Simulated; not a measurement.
# N2Li8H2, a composed functional: a self-consistent calculation at fixed positions

Program: an electronic-structure code (development build), plane waves with its own PAW datasets. The cell is strained, with displaced atoms. It was generated, and needn't be a real material.

## Input

Lengths are in Å, energies in eV and positions fractional. Keys for the starting density, mixing and convergence are left out.

```yaml
crystal:
  lattice:
    - [0.011718, 5.01446, 0.087366]
    - [4.951335, 0.011718, 0.030841]
    - [2.450294, 2.424613, -4.938208]
  atoms:
    - { symbol: "N", position: [0.869748, 0.579593, 0.780328] }
    - { symbol: "N", position: [0.104478, 0.411159, 0.237353] }
    - { symbol: Li, position: [0.800465, 0.005614, 0.429435] }
    - { symbol: Li, position: [0.443614, 0.720072, 0.965238] }
    - { symbol: Li, position: [0.232396, 0.561543, 0.496182] }
    - { symbol: Li, position: [0.105124, 0.338457, 0.934384] }
    - { symbol: Li, position: [0.197563, 0.062223, 0.559509] }
    - { symbol: Li, position: [0.565348, 0.260582, 0.050496] }
    - { symbol: Li, position: [0.722943, 0.398321, 0.585721] }
    - { symbol: Li, position: [0.932942, 0.642822, 0.085637] }
    - { symbol: H, position: [0.375577, 0.130011, 0.7531] }
    - { symbol: H, position: [0.632232, 0.85228, 0.233512] }
kpoints:
  mp_grid: { grid: [4, 4, 4], shift: [0.0, 0.0, 0.5] }
magnetization:
  spin_polarized: false
scf:
  occupations: { method: fermi_dirac }
  lower_state_search: "off"
hamiltonian:
  pseudopotentials: { kind: paw }
  xc: { exchange: { pbe: 0.49, rpw86: 0.51 }, correlation: lyp }
basis:
  ecutwfc: 420
```

## Result

- Free energy: -2453.7566 eV per cell, -204.4797 eV per atom (its zero depends on the PAW datasets)
- Energy extrapolated to zero smearing: -2453.7566 eV per cell
- Valence electrons: 36
- k-points at the start of the run: 32
- Spin: not polarised

Electrons near each atom are the smooth valence density's integral over a sphere (radii in Å: N 1.02, Li 1.40, H 0.66). The spheres may overlap, only waves up to 11 Å⁻¹ are summed, and the values aren't ionic charges.

| Atom | Electrons |
|---|---|
| N 1 | 4.76 |
| N 2 | 4.82 |
| Li 3 | 2.83 |
| Li 4 | 3.14 |
| Li 5 | 3.09 |
| Li 6 | 3.51 |
| Li 7 | 2.83 |
| Li 8 | 3.24 |
| Li 9 | 3.09 |
| Li 10 | 4.09 |
| H 11 | 0.68 |
| H 12 | 0.65 |

Long-wave Fourier components of the smooth valence density, as its integral over the cell times exp(-iG·r), in electrons:

| h k l | d, Å | Re | Im |
|---|---|---|---|
| 0 0 1 | 4.995 | 1.45 | 0.40 |
| 1 0 0 | 4.544 | 6.58 | 0.25 |
| 0 1 0 | 4.458 | -9.58 | -1.77 |
| 1 0 1 | 4.418 | -3.87 | -0.49 |
| 0 1 1 | 4.414 | -5.88 | 0.37 |
| 1 1 1 | 3.530 | 0.67 | 0.12 |
| 1 -1 0 | 3.515 | -3.58 | 0.41 |
| 1 1 0 | 2.929 | -7.74 | -0.17 |
| 1 -1 -1 | 2.896 | -9.11 | -1.04 |
| 1 -1 1 | 2.853 | 6.26 | -0.04 |
| 1 1 2 | 2.838 | 8.49 | 0.47 |
| 1 0 -1 | 2.820 | 0.87 | 1.13 |
| 0 1 -1 | 2.779 | -2.38 | 1.67 |
| 0 1 2 | 2.747 | 1.28 | 0.64 |

This state isn't known to be the ground state.
